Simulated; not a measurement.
# Bi4Ce2Au2, a composed functional: a self-consistent calculation at fixed positions

Program: an electronic-structure code (development build), plane waves with its own PAW datasets. The cell is strained, with displaced atoms. It was generated, and needn't be a real material.

## Input

Lengths are in Å, energies in eV and positions fractional. Keys for the starting density, mixing and convergence are left out.

```yaml
crystal:
  lattice:
    - [4.521474, -0.032685, -0.03184]
    - [-0.032685, 4.510144, 0.009696]
    - [-0.068368, 0.020819, 9.780064]
  atoms:
    - { symbol: Bi, position: [0.271565, 0.244266, 0.798263] }
    - { symbol: Bi, position: [0.76423, 0.771151, 0.187508] }
    - { symbol: Ce, position: [0.775885, 0.696848, 0.766588] }
    - { symbol: Ce, position: [0.213612, 0.234174, 0.24558] }
    - { symbol: Bi, position: [0.728779, 0.225418, 0.508151] }
    - { symbol: Bi, position: [0.238508, 0.742918, 0.481981] }
    - { symbol: Au, position: [0.744077, 0.239193, 0.007417] }
    - { symbol: Au, position: [0.27892, 0.741478, 0.010886] }
kpoints:
  mp_grid: { grid: [4, 4, 2], shift: [0.0, 0.0, 0.0] }
magnetization:
  spin_polarized: false
scf:
  occupations: { method: fermi_dirac }
  lower_state_search: "off"
hamiltonian:
  pseudopotentials: { kind: paw }
  xc:
    exchange: { pbe: { weight: 1.0, kappa: 1.221, mu: 0.2512 } }
    correlation: lyp
basis:
  ecutwfc: 420
```

## Result

- Free energy: -89410.9149 eV per cell, -11176.3644 eV per atom (its zero depends on the PAW datasets)
- Energy extrapolated to zero smearing: -89410.7317 eV per cell
- Valence electrons: 122
- k-points at the start of the run: 20
- Spin: not polarised

Electrons near each atom are the smooth valence density's integral over a sphere (radii in Å: Bi 1.40, Ce 1.40, Au 1.40). The spheres may overlap, only waves up to 11 Å⁻¹ are summed, and the values aren't ionic charges.

| Atom | Electrons |
|---|---|
| Bi 1 | 13.03 |
| Bi 2 | 13.10 |
| Ce 3 | 9.42 |
| Ce 4 | 9.46 |
| Bi 5 | 12.99 |
| Bi 6 | 13.00 |
| Au 7 | 17.97 |
| Au 8 | 17.95 |

Long-wave Fourier components of the smooth valence density, as its integral over the cell times exp(-iG·r), in electrons:

| h k l | d, Å | Re | Im |
|---|---|---|---|
| 0 0 1 | 9.779 | 19.2 | -2.56 |
| 0 0 2 | 4.890 | 20.2 | -2.51 |
| 1 0 0 | 4.521 | -1.49 | 0.29 |
| 0 1 0 | 4.510 | 1.53 | -0.37 |
| 1 0 -1 | 4.126 | -6.24 | 4.30 |
| 0 1 1 | 4.102 | 7.51 | -2.51 |
| 0 1 -1 | 4.089 | -8.53 | 5.00 |
| 1 0 1 | 4.082 | 1.43 | -0.95 |
| 1 0 -2 | 3.343 | -17.2 | 1.91 |
| 0 1 2 | 3.322 | 8.79 | 0.04 |
| 0 1 -2 | 3.308 | -6.26 | 2.54 |
| 1 0 2 | 3.296 | 7.08 | 0.85 |
| 0 0 3 | 3.260 | -8.71 | -7.65 |
| 1 -1 0 | 3.216 | -15.2 | 0.36 |

This state isn't known to be the ground state.
